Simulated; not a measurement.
# Te6Os2, r2SCAN: a self-consistent calculation at fixed positions

Program: an electronic-structure code (development build), plane waves with its own PAW datasets. The cell is a known structure type with other elements put in, at an estimated volume. It was generated, and needn't be a real material.

## Input

Lengths are in Å, energies in eV and positions fractional. Keys for the starting density, mixing and convergence are left out.

```yaml
crystal:
  lattice:
    - [5.884589, 0.0, 0.0]
    - [0.0, 3.919599, 0.0]
    - [-1.391565, 0.0, 9.990046]
  atoms:
    - { symbol: Te, position: [0.76355, 0.25, 0.55515] }
    - { symbol: Te, position: [0.23645, 0.75, 0.44485] }
    - { symbol: Te, position: [0.43267, 0.25, 0.16749] }
    - { symbol: Te, position: [0.56733, 0.75, 0.83251] }
    - { symbol: Te, position: [0.90477, 0.25, 0.16096] }
    - { symbol: Te, position: [0.09523, 0.75, 0.83904] }
    - { symbol: Os, position: [0.28825, 0.25, 0.66571] }
    - { symbol: Os, position: [0.71175, 0.75, 0.33429] }
kpoints:
  mp_grid: { grid: [3, 5, 2], shift: [0.5, 0.0, 0.5] }
magnetization:
  spin_polarized: false
scf:
  occupations: { method: fermi_dirac }
  lower_state_search: "off"
hamiltonian:
  pseudopotentials: { kind: paw }
  xc: r2scan
basis:
  ecutwfc: 500
```

## Result

- Free energy: -64760.1049 eV per cell, -8095.0131 eV per atom (its zero depends on the PAW datasets)
- Energy extrapolated to zero smearing: -64760.0088 eV per cell
- Valence electrons: 128
- k-points at the start of the run: 9
- Spin: not polarised

Electrons near each atom are the smooth valence density's integral over a sphere (radii in Å: Te 1.40, Os 1.40). The spheres may overlap, only waves up to 11 Å⁻¹ are summed, and the values aren't ionic charges.

| Atom | Electrons |
|---|---|
| Te 1 | 13.93 |
| Te 2 | 13.93 |
| Te 3 | 14.03 |
| Te 4 | 14.03 |
| Te 5 | 14.03 |
| Te 6 | 14.03 |
| Os 7 | 14.45 |
| Os 8 | 14.45 |

Long-wave Fourier components of the smooth valence density, as its integral over the cell times exp(-iG·r), in electrons:

| h k l | d, Å | Re | Im |
|---|---|---|---|
| 0 0 1 | 9.990 | -12.7 | 0.00 |
| 1 0 0 | 5.828 | -6.53 | 0.00 |
| 1 0 -1 | 5.367 | -15.8 | 0.00 |
| 0 0 2 | 4.995 | -17.1 | 0.00 |
| 1 0 1 | 4.757 | 16.3 | 0.00 |
| 1 0 -2 | 4.081 | 7.84 | 0.00 |
| 0 1 1 | 3.649 | -11.3 | 0.00 |
| 0 1 -1 | 3.649 | 11.3 | 0.00 |
| 1 0 2 | 3.558 | 5.01 | 0.00 |
| 0 0 3 | 3.330 | -30.8 | 0.00 |
| 1 1 0 | 3.252 | 3.91 | 0.00 |
| 1 -1 0 | 3.252 | -3.91 | 0.00 |
| 1 1 -1 | 3.165 | -5.46 | 0.00 |
| 1 -1 -1 | 3.165 | 5.46 | 0.00 |

This state isn't known to be the ground state.
